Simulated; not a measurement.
# As4Pb2Mg2, r2SCAN: a self-consistent calculation at fixed positions

Program: an electronic-structure code (development build), plane waves with its own PAW datasets. The cell is a known structure type with other elements put in, then strained and with its atoms displaced. It was generated, and needn't be a real material.

## Input

Lengths are in Å, energies in eV and positions fractional. Keys for the starting density, mixing and convergence are left out.

```yaml
crystal:
  lattice:
    - [3.976952, -0.029335, -0.02017]
    - [-0.029335, 3.971072, 0.060515]
    - [-0.051179, 0.153552, 10.384015]
  atoms:
    - { symbol: As, position: [0.2321, 0.221014, 0.660363] }
    - { symbol: As, position: [0.791652, 0.778494, 0.346262] }
    - { symbol: Pb, position: [0.733104, 0.246844, 0.502992] }
    - { symbol: Pb, position: [0.274336, 0.775026, 0.504335] }
    - { symbol: Mg, position: [0.236747, 0.240839, 0.236699] }
    - { symbol: Mg, position: [0.789099, 0.751019, 0.757245] }
    - { symbol: As, position: [0.754975, 0.206262, 0.999585] }
    - { symbol: As, position: [0.234649, 0.732198, 0.99954] }
kpoints:
  mp_grid: { grid: [5, 5, 2], shift: [0.5, 0.5, 0.5] }
magnetization:
  spin_polarized: false
scf:
  occupations: { method: fermi_dirac }
  lower_state_search: "off"
hamiltonian:
  pseudopotentials: { kind: paw }
  xc: r2scan
basis:
  ecutwfc: 500
```

## Result

- Free energy: -47144.8596 eV per cell, -5893.1075 eV per atom (its zero depends on the PAW datasets)
- Energy extrapolated to zero smearing: -47144.8038 eV per cell
- Valence electrons: 108
- k-points at the start of the run: 25
- Spin: not polarised

Electrons near each atom are the smooth valence density's integral over a sphere (radii in Å: As 1.40, Pb 1.40, Mg 1.40). The spheres may overlap, only waves up to 11 Å⁻¹ are summed, and the values aren't ionic charges.

| Atom | Electrons |
|---|---|
| As 1 | 14.53 |
| As 2 | 14.49 |
| Pb 3 | 12.67 |
| Pb 4 | 12.69 |
| Mg 5 | 8.76 |
| Mg 6 | 8.79 |
| As 7 | 13.85 |
| As 8 | 13.85 |

Long-wave Fourier components of the smooth valence density, as its integral over the cell times exp(-iG·r), in electrons:

| h k l | d, Å | Re | Im |
|---|---|---|---|
| 0 0 1 | 10.380 | -12.0 | 1.04 |
| 0 0 2 | 5.190 | 20.7 | -1.10 |
| 1 0 0 | 3.977 | 6.03 | -0.43 |
| 0 1 0 | 3.969 | 8.31 | 0.28 |
| 0 1 1 | 3.745 | 1.44 | -0.48 |
| 1 0 -1 | 3.725 | -2.15 | -0.35 |
| 1 0 1 | 3.701 | 5.30 | -0.70 |
| 0 1 -1 | 3.671 | -5.36 | 0.03 |
| 0 0 3 | 3.460 | 23.5 | -0.15 |
| 0 1 2 | 3.200 | -19.7 | 0.85 |
| 1 0 -2 | 3.171 | 16.1 | -0.52 |
| 1 0 2 | 3.142 | -25.2 | 2.75 |
| 0 1 -2 | 3.108 | 21.4 | 1.00 |
| 1 -1 0 | 2.830 | -0.11 | -0.48 |

This state isn't known to be the ground state.
